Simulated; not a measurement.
# PrIrPd3, PBE: a self-consistent calculation at fixed positions

Program: an electronic-structure code (development build), plane waves with its own PAW datasets. The cell is a known structure type with other elements put in, at an estimated volume. It was generated, and needn't be a real material.

## Input

Lengths are in Å, energies in eV and positions fractional. Keys for the starting density, mixing and convergence are left out.

```yaml
crystal:
  lattice:
    - [4.312976, 0.0, 0.0]
    - [0.0, 4.312976, 0.0]
    - [0.0, 0.0, 4.312976]
  atoms:
    - { symbol: Pr, position: [0.0, 0.0, 0.0] }
    - { symbol: Ir, position: [0.5, 0.5, 0.5] }
    - { symbol: Pd, position: [0.0, 0.5, 0.5] }
    - { symbol: Pd, position: [0.5, 0.0, 0.5] }
    - { symbol: Pd, position: [0.5, 0.5, 0.0] }
kpoints:
  mp_grid: { grid: [4, 4, 4], shift: [0.5, 0.5, 0.5] }
magnetization:
  spin_polarized: false
scf:
  occupations: { method: fermi_dirac }
  lower_state_search: "off"
hamiltonian:
  pseudopotentials: { kind: paw }
  xc: pbe
basis:
  ecutwfc: 420
```

## Result

- Free energy: -39779.1081 eV per cell, -7955.8216 eV per atom (its zero depends on the PAW datasets)
- Energy extrapolated to zero smearing: -39778.8211 eV per cell
- Valence electrons: 84
- k-points at the start of the run: 4
- Spin: not polarised

Electrons near each atom are the smooth valence density's integral over a sphere (radii in Å: Pr 1.40, Ir 1.40, Pd 1.40). The spheres may overlap, only waves up to 11 Å⁻¹ are summed, and the values aren't ionic charges.

| Atom | Electrons |
|---|---|
| Pr 1 | 10.51 |
| Ir 2 | 18.05 |
| Pd 3 | 18.28 |
| Pd 4 | 18.28 |
| Pd 5 | 18.28 |

Long-wave Fourier components of the smooth valence density, as its integral over the cell times exp(-iG·r), in electrons:

| h k l | d, Å | Re | Im |
|---|---|---|---|
| 0 0 1 | 4.313 | -19.0 | 0.00 |
| 0 1 0 | 4.313 | -19.0 | 0.00 |
| 1 0 0 | 4.313 | -19.0 | 0.00 |
| 0 1 1 | 3.050 | 4.02 | 0.00 |
| 0 1 -1 | 3.050 | 4.02 | 0.00 |
| 1 0 1 | 3.050 | 4.02 | 0.00 |
| 1 0 -1 | 3.050 | 4.02 | 0.00 |
| 1 1 0 | 3.050 | 4.02 | 0.00 |
| 1 -1 0 | 3.050 | 4.02 | 0.00 |
| 1 1 1 | 2.490 | 25.4 | 0.00 |
| 1 1 -1 | 2.490 | 25.4 | 0.00 |
| 1 -1 1 | 2.490 | 25.4 | 0.00 |
| 1 -1 -1 | 2.490 | 25.4 | 0.00 |
| 0 0 2 | 2.156 | 34.2 | 0.00 |

This state isn't known to be the ground state.
